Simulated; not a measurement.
# Fe2C2O6, r2SCAN: a self-consistent calculation at fixed positions

Program: an electronic-structure code (development build), plane waves with its own PAW datasets. The cell is strained, with displaced atoms. It was generated, and needn't be a real material.

## Input

Lengths are in Å, energies in eV and positions fractional. Keys for the starting density, mixing and convergence are left out.

```yaml
crystal:
  lattice:
    - [2.241305, 3.914194, 0.002074]
    - [-2.237745, 3.912138, -0.004251]
    - [-2.232652, 1.30211, 4.442711]
  atoms:
    - { symbol: Fe, position: [0.980435, 0.01138, 0.992221] }
    - { symbol: Fe, position: [0.480197, 0.009025, 0.501151] }
    - { symbol: C, position: [0.247888, 0.503015, 0.748345] }
    - { symbol: C, position: [0.772231, 0.490062, 0.253115] }
    - { symbol: O, position: [0.520246, 0.259403, 0.751099] }
    - { symbol: O, position: [0.236345, 0.776741, 0.751821] }
    - { symbol: O, position: [0.97336, 0.500796, 0.75295] }
    - { symbol: O, position: [0.453239, 0.798671, 0.252495] }
    - { symbol: O, position: [0.747437, 0.217453, 0.239426] }
    - { symbol: O, position: [0.04598, 0.509289, 0.241122] }
kpoints:
  mp_grid: { grid: [5, 5, 4], shift: [0.5, 0.0, 0.0] }
magnetization:
  spin_polarized: false
scf:
  occupations: { method: fermi_dirac, width: 0.0483 }
  lower_state_search: "off"
hamiltonian:
  pseudopotentials: { kind: paw }
  xc: r2scan
basis:
  ecutwfc: 500
```

## Result

- Free energy: -12881.3597 eV per cell, -1288.1360 eV per atom (its zero depends on the PAW datasets)
- Energy extrapolated to zero smearing: -12881.3597 eV per cell
- Valence electrons: 76
- k-points at the start of the run: 51
- Spin: not polarised

Electrons near each atom are the smooth valence density's integral over a sphere (radii in Å: Fe 1.40, C 1.06, O 0.95). The spheres may overlap, only waves up to 11 Å⁻¹ are summed, and the values aren't ionic charges.

| Atom | Electrons |
|---|---|
| Fe 1 | 16.70 |
| Fe 2 | 16.30 |
| C 3 | 7.08 |
| C 4 | 5.46 |
| O 5 | 6.29 |
| O 6 | 6.19 |
| O 7 | 6.12 |
| O 8 | 5.90 |
| O 9 | 6.00 |
| O 10 | 6.08 |

Long-wave Fourier components of the smooth valence density, as its integral over the cell times exp(-iG·r), in electrons:

| h k l | d, Å | Re | Im |
|---|---|---|---|
| 0 0 1 | 4.446 | 0.66 | 0.85 |
| 1 1 0 | 3.756 | 0.94 | 1.28 |
| 1 0 0 | 3.736 | 0.68 | -1.45 |
| 0 1 1 | 3.728 | -0.20 | -1.86 |
| 1 1 1 | 3.374 | 14.0 | 3.22 |
| 0 1 0 | 3.361 | 13.1 | -1.50 |
| 1 0 -1 | 3.356 | 14.6 | 2.48 |
| 1 1 -1 | 2.539 | 28.5 | 0.20 |
| 1 0 1 | 2.534 | 28.3 | 3.31 |
| 0 1 2 | 2.527 | 28.5 | -0.32 |
| 2 1 0 | 2.255 | 12.1 | 3.96 |
| 1 2 1 | 2.253 | 13.1 | -0.17 |
| 1 -1 -1 | 2.240 | 11.3 | 1.22 |
| 0 0 2 | 2.223 | -4.83 | 0.34 |

This state isn't known to be the ground state.
